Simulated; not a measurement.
# Lu2S2, r2SCAN: a self-consistent calculation at fixed positions

Program: an electronic-structure code (development build), plane waves with its own PAW datasets. The cell is a known structure type with other elements put in, at an estimated volume. It was generated, and needn't be a real material.

## Input

Lengths are in Å, energies in eV and positions fractional. Keys for the starting density, mixing and convergence are left out.

```yaml
crystal:
  lattice:
    - [4.067646, 0.0, 0.0]
    - [-2.033823, 3.522687, 0.0]
    - [0.0, 0.0, 6.664176]
  atoms:
    - { symbol: Lu, position: [0.33333, 0.66667, 0.0] }
    - { symbol: Lu, position: [0.66666, 0.33333, 0.5] }
    - { symbol: S, position: [0.33333, 0.66667, 0.375] }
    - { symbol: S, position: [0.66666, 0.33333, 0.875] }
kpoints:
  mp_grid: { grid: [5, 5, 3], shift: [0.0, 0.0, 0.0] }
magnetization:
  spin_polarized: false
scf:
  occupations: { method: fermi_dirac }
  lower_state_search: "off"
hamiltonian:
  pseudopotentials: { kind: paw }
  xc: r2scan
basis:
  ecutwfc: 500
```

## Result

- Free energy: -31305.0808 eV per cell, -7826.2702 eV per atom (its zero depends on the PAW datasets)
- Energy extrapolated to zero smearing: -31305.0228 eV per cell
- Valence electrons: 62
- k-points at the start of the run: 10
- Spin: not polarised

Electrons near each atom are the smooth valence density's integral over a sphere (radii in Å: Lu 1.40, S 1.32). The spheres may overlap, only waves up to 11 Å⁻¹ are summed, and the values aren't ionic charges.

| Atom | Electrons |
|---|---|
| Lu 1 | 23.11 |
| Lu 2 | 23.11 |
| S 3 | 5.69 |
| S 4 | 5.69 |

Long-wave Fourier components of the smooth valence density, as the integral over the cell of the density times exp(-iG·r), in electrons:

| h k l | d, Å | Re | Im |
|---|---|---|---|
| 0 1 0 | 3.523 | -22.1 | 0.00 |
| 1 0 0 | 3.523 | -22.1 | 0.00 |
| 1 -1 0 | 3.523 | -22.1 | 0.00 |
| 0 0 2 | 3.332 | 36.5 | 6.32 |
| 0 1 1 | 3.114 | 3.53 | 26.9 |
| 0 1 -1 | 3.114 | -3.53 | 26.9 |
| 1 0 1 | 3.114 | -3.53 | -26.9 |
| 1 0 -1 | 3.114 | 3.53 | -26.9 |
| 1 -1 1 | 3.114 | 3.53 | 26.9 |
| 1 -1 -1 | 3.114 | -3.53 | 26.9 |
| 0 1 2 | 2.421 | -14.9 | -1.69 |
| 0 1 -2 | 2.421 | -14.9 | 1.69 |
| 1 0 2 | 2.421 | -14.9 | -1.69 |
| 1 0 -2 | 2.421 | -14.9 | 1.69 |

This state isn't known to be the ground state.
